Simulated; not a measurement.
# O5NbLaBa2, r2SCAN: a self-consistent calculation at fixed positions

Program: an electronic-structure code (development build), plane waves with its own PAW datasets. The cell is a crystal's, with a point defect. It was generated, and needn't be a real material.

## Input

Lengths are in Å, energies in eV and positions fractional. Keys for the starting density, mixing and convergence are left out.

```yaml
crystal:
  lattice:
    - [2.972144, 2.973569, 4.204717]
    - [2.972112, -2.973119, 4.204421]
    - [3.025409, 2.973152, -4.206031]
  atoms:
    - { symbol: O, position: [0.266523, 0.595247, 0.313298] }
    - { symbol: O, position: [0.725783, 0.422638, 0.692955] }
    - { symbol: Nb, position: [0.504395, 0.511502, 0.003946] }
    - { symbol: La, position: [0.987265, 0.494295, 0.494882] }
    - { symbol: Ba, position: [0.742591, 0.002456, 0.245744] }
    - { symbol: Ba, position: [0.249923, 0.982625, 0.73708] }
    - { symbol: O, position: [0.256551, 0.974034, 0.211252] }
    - { symbol: O, position: [0.223664, 0.542498, 0.798894] }
    - { symbol: O, position: [0.72696, 0.048073, 0.815019] }
kpoints:
  mp_grid: { grid: [4, 4, 4], shift: [0.0, 0.0, 0.0] }
magnetization:
  spin_polarized: false
scf:
  occupations: { method: fermi_dirac }
  lower_state_search: "off"
hamiltonian:
  pseudopotentials: { kind: paw }
  xc: r2scan
total_charge: -2
basis:
  ecutwfc: 500
```

## Result

- Free energy: -25585.7297 eV per cell, -2842.8589 eV per atom (its zero depends on the PAW datasets)
- Energy extrapolated to zero smearing: -25585.6485 eV per cell
- Valence electrons: 76
- k-points at the start of the run: 36
- Spin: not polarised

Electrons near each atom are the smooth valence density's integral over a sphere (radii in Å: O 0.95, Nb 1.40, La 1.40, Ba 1.40). The spheres may overlap, only waves up to 11 Å⁻¹ are summed, and the values aren't ionic charges.

| Atom | Electrons |
|---|---|
| O 1 | 5.81 |
| O 2 | 5.85 |
| Nb 3 | 12.19 |
| La 4 | 8.67 |
| Ba 5 | 7.55 |
| Ba 6 | 7.57 |
| O 7 | 5.84 |
| O 8 | 5.77 |
| O 9 | 5.80 |

Long-wave Fourier components of the smooth valence density, as its integral over the cell times exp(-iG·r), in electrons:

| h k l | d, Å | Re | Im |
|---|---|---|---|
| 0 0 1 | 4.898 | 3.35 | 4.31 |
| 1 1 0 | 4.868 | 12.0 | 3.23 |
| 1 0 0 | 4.856 | -4.35 | -4.43 |
| 0 1 -1 | 4.855 | -3.17 | 5.82 |
| 1 0 1 | 4.223 | -18.3 | 0.27 |
| 0 1 0 | 4.223 | -8.47 | 2.22 |
| 1 1 -1 | 4.205 | 9.92 | 1.50 |
| 1 1 1 | 2.999 | 9.53 | 2.97 |
| 1 0 -1 | 2.987 | -4.69 | -0.52 |
| 0 1 -2 | 2.987 | -12.6 | 1.18 |
| 1 -1 1 | 2.973 | 12.8 | 0.13 |
| 2 1 0 | 2.973 | -15.2 | -0.64 |
| 1 2 -1 | 2.973 | -6.70 | 0.03 |
| 0 1 1 | 2.556 | 5.50 | -3.81 |

This state isn't known to be the ground state.
